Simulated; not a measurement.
# Ir3Rb, a composed functional: a self-consistent calculation at fixed positions

Program: an electronic-structure code (development build), plane waves with its own PAW datasets. The cell is a known structure type with other elements put in, at an estimated volume. It was generated, and needn't be a real material.

## Input

Lengths are in Å, energies in eV and positions fractional. Keys for the starting density, mixing and convergence are left out.

```yaml
crystal:
  lattice:
    - [4.38877461, 0.0, 0.0]
    - [0.0, 4.38877461, 0.0]
    - [0.0, 0.0, 4.38877461]
  atoms:
    - { symbol: Ir, position: [0.0, 0.5, 0.5] }
    - { symbol: Ir, position: [0.5, 0.0, 0.5] }
    - { symbol: Ir, position: [0.5, 0.5, 0.0] }
    - { symbol: Rb, position: [0.0, 0.0, 0.0] }
kpoints:
  mp_grid: { grid: [4, 4, 4], shift: [0.0, 0.0, 0.0] }
magnetization:
  spin_polarized: false
scf:
  occupations: { method: methfessel_paxton, width: 0.0982 }
  lower_state_search: "off"
hamiltonian:
  pseudopotentials: { kind: paw }
  xc:
    exchange: { pbe: { weight: 1.0, kappa: 0.59, mu: 0.1102 } }
    correlation: lyp
basis:
  ecutwfc: 420
```

## Result

- Free energy: -38429.0722 eV per cell, -9607.2681 eV per atom (its zero depends on the PAW datasets)
- Energy extrapolated to zero smearing: -38429.0714 eV per cell
- Valence electrons: 60
- k-points at the start of the run: 10
- Spin: not polarised

Electrons near each atom are the smooth valence density's integral over a sphere (radii in Å: Ir 1.40, Rb 1.40). The spheres may overlap, only waves up to 11 Å⁻¹ are summed, and the values aren't ionic charges.

| Atom | Electrons |
|---|---|
| Ir 1 | 15.50 |
| Ir 2 | 15.50 |
| Ir 3 | 15.50 |
| Rb 4 | 7.70 |

Long-wave Fourier components of the smooth valence density, as its integral over the cell times exp(-iG·r), in electrons:

| h k l | d, Å | Re | Im |
|---|---|---|---|
| 0 0 1 | 4.389 | -6.93 | 0.00 |
| 0 1 0 | 4.389 | -6.93 | 0.00 |
| 1 0 0 | 4.389 | -6.93 | 0.00 |
| 0 1 1 | 3.103 | -5.87 | 0.00 |
| 0 1 -1 | 3.103 | -5.87 | 0.00 |
| 1 0 1 | 3.103 | -5.87 | 0.00 |
| 1 0 -1 | 3.103 | -5.87 | 0.00 |
| 1 1 0 | 3.103 | -5.87 | 0.00 |
| 1 -1 0 | 3.103 | -5.87 | 0.00 |
| 1 1 1 | 2.534 | 27.7 | 0.00 |
| 1 1 -1 | 2.534 | 27.7 | 0.00 |
| 1 -1 1 | 2.534 | 27.7 | 0.00 |
| 1 -1 -1 | 2.534 | 27.7 | 0.00 |
| 0 0 2 | 2.194 | 22.3 | 0.00 |

This state isn't known to be the ground state.
